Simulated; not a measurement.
# Ga2Na2P4K4, PBE: a self-consistent calculation at fixed positions

Program: an electronic-structure code (development build), plane waves with its own PAW datasets. The cell is strained, with displaced atoms. It was generated, and needn't be a real material.

## Input

Lengths are in Å, energies in eV and positions fractional. Keys for the starting density, mixing and convergence are left out.

```yaml
crystal:
  lattice:
    - [0.00024, 0.006552, 6.355063]
    - [6.527582, 0.010668, 0.000248]
    - [3.275358, 7.17811, -3.169991]
  atoms:
    - { symbol: Ga, position: [0.744788, 0.502929, 0.983273] }
    - { symbol: Ga, position: [0.249656, 0.478866, 0.021387] }
    - { symbol: Na, position: [0.217747, 0.995298, 0.992217] }
    - { symbol: Na, position: [0.710625, 0.984061, 0.981683] }
    - { symbol: P, position: [0.610027, 0.606774, 0.189775] }
    - { symbol: P, position: [0.439085, 0.37989, 0.824789] }
    - { symbol: P, position: [0.945794, 0.798363, 0.844437] }
    - { symbol: P, position: [0.103196, 0.203247, 0.179802] }
    - { symbol: K, position: [0.835611, 0.404689, 0.63321] }
    - { symbol: K, position: [0.162665, 0.570918, 0.357375] }
    - { symbol: K, position: [0.655611, 0.076757, 0.336216] }
    - { symbol: K, position: [0.328715, 0.93954, 0.645909] }
kpoints:
  mp_grid: { grid: [3, 3, 3], shift: [0.0, 0.0, 0.0] }
magnetization:
  spin_polarized: false
scf:
  occupations: { method: fermi_dirac }
  lower_state_search: "off"
hamiltonian:
  pseudopotentials: { kind: paw }
  xc: pbe
basis:
  ecutwfc: 420
```

## Result

- Free energy: -19717.3857 eV per cell, -1643.1155 eV per atom (its zero depends on the PAW datasets)
- Energy extrapolated to zero smearing: -19717.3854 eV per cell
- Valence electrons: 100
- k-points at the start of the run: 14
- Spin: not polarised

Electrons near each atom are the smooth valence density's integral over a sphere (radii in Å: Ga 1.40, Na 1.40, P 1.39, K 1.40). The spheres may overlap, only waves up to 11 Å⁻¹ are summed, and the values aren't ionic charges.

| Atom | Electrons |
|---|---|
| Ga 1 | 12.18 |
| Ga 2 | 12.20 |
| Na 3 | 8.51 |
| Na 4 | 8.47 |
| P 5 | 4.48 |
| P 6 | 4.53 |
| P 7 | 4.56 |
| P 8 | 4.58 |
| K 9 | 7.85 |
| K 10 | 7.85 |
| K 11 | 7.86 |
| K 12 | 7.85 |

Long-wave Fourier components of the smooth valence density, as its integral over the cell times exp(-iG·r), in electrons:

| h k l | d, Å | Re | Im |
|---|---|---|---|
| 0 0 1 | 7.176 | 29.4 | -0.32 |
| 0 1 1 | 5.949 | -9.23 | 3.26 |
| 0 1 0 | 5.935 | -10.1 | -2.19 |
| 1 0 0 | 5.815 | -0.56 | -0.43 |
| 1 0 -1 | 5.806 | 1.36 | 0.20 |
| 1 1 0 | 4.554 | -3.08 | -0.36 |
| 1 -1 -1 | 4.553 | 2.65 | -0.34 |
| 0 1 2 | 3.865 | -9.04 | 2.77 |
| 0 1 -1 | 3.853 | -4.43 | -1.41 |
| 1 1 1 | 3.851 | 10.5 | 3.23 |
| 1 -1 -2 | 3.846 | 5.60 | -0.56 |
| 1 -1 0 | 3.843 | -8.97 | -2.03 |
| 1 1 -1 | 3.838 | -12.2 | -1.14 |
| 1 0 1 | 3.826 | -2.67 | 0.46 |

This state isn't known to be the ground state.
